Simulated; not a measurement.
# IrRh2Se4, a composed functional +U: a self-consistent calculation at fixed positions

Program: an electronic-structure code (development build), plane waves with its own PAW datasets. The cell is a known structure type with other elements put in, at an estimated volume. It was generated, and needn't be a real material.

## Input

Lengths are in Å, energies in eV and positions fractional. Keys for the starting density, mixing and convergence are left out.

```yaml
crystal:
  lattice:
    - [0.0, 3.65342042, 0.0]
    - [6.28953848, 0.0, 0.0]
    - [-2.93259808, 1.82671021, -5.42427461]
  atoms:
    - { symbol: Ir, position: [0.0, 0.0, 0.0] }
    - { symbol: Rh, position: [0.266, 0.712, 0.468] }
    - { symbol: Rh, position: [0.734, 0.288, 0.532] }
    - { symbol: Se, position: [0.366, 0.981, 0.268] }
    - { symbol: Se, position: [0.634, 0.019, 0.732] }
    - { symbol: Se, position: [0.882, 0.455, 0.236] }
    - { symbol: Se, position: [0.118, 0.545, 0.764] }
kpoints:
  mp_grid: { grid: [5, 3, 4], shift: [0.0, 0.0, 0.0] }
magnetization:
  spin_polarized: false
scf:
  occupations: { method: gaussian, width: 0.0165 }
  lower_state_search: "off"
hamiltonian:
  pseudopotentials: { kind: paw }
  xc:
    exchange: { pbe: { weight: 1.0, kappa: 1.264, mu: 0.2199 } }
    correlation: lda
  hubbard:
    projectors: all-electron-ortho-atomic
    sites: [{ species: Rh, l: d, u_eff: 1.58 }]
basis:
  ecutwfc: 420
```

## Result

- Free energy: -46999.6923 eV per cell, -6714.2418 eV per atom (its zero depends on the PAW datasets)
- Energy extrapolated to zero smearing: -46999.6919 eV per cell
- Valence electrons: 115
- k-points at the start of the run: 31
- Spin: not polarised

Electrons near each atom are the smooth valence density's integral over a sphere (radii in Å: Ir 1.40, Rh 1.40, Se 1.40). The spheres may overlap, only waves up to 11 Å⁻¹ are summed, and the values aren't ionic charges.

| Atom | Electrons |
|---|---|
| Ir 1 | 16.20 |
| Rh 2 | 16.55 |
| Rh 3 | 16.55 |
| Se 4 | 15.29 |
| Se 5 | 15.29 |
| Se 6 | 15.28 |
| Se 7 | 15.28 |

Eigenvalues of the Hubbard occupation matrices (for one spin):

- Rh 2 4d: 0.63 0.65 0.96 0.96 0.96
- Rh 3 4d: 0.63 0.65 0.96 0.96 0.96

Long-wave Fourier components of the smooth valence density, as its integral over the cell times exp(-iG·r), in electrons:

| h k l | d, Å | Re | Im |
|---|---|---|---|
| 0 1 0 | 5.533 | 8.26 | 0.00 |
| 0 0 1 | 5.424 | -15.0 | 0.00 |
| 0 1 -1 | 5.348 | 14.2 | 0.00 |
| 1 0 0 | 3.462 | 10.5 | 0.00 |
| 1 0 1 | 3.462 | 10.5 | 0.00 |
| 0 1 1 | 3.189 | 12.2 | 0.00 |
| 1 1 0 | 3.159 | 8.19 | 0.00 |
| 1 -1 1 | 3.159 | 8.19 | 0.00 |
| 0 2 -1 | 3.142 | 14.0 | 0.00 |
| 0 1 -2 | 3.083 | 15.0 | 0.00 |
| 0 2 0 | 2.766 | 28.8 | 0.00 |
| 1 1 1 | 2.753 | -43.5 | 0.00 |
| 1 -1 0 | 2.753 | -43.5 | 0.00 |
| 0 0 2 | 2.712 | -12.6 | 0.00 |

This state isn't known to be the ground state.
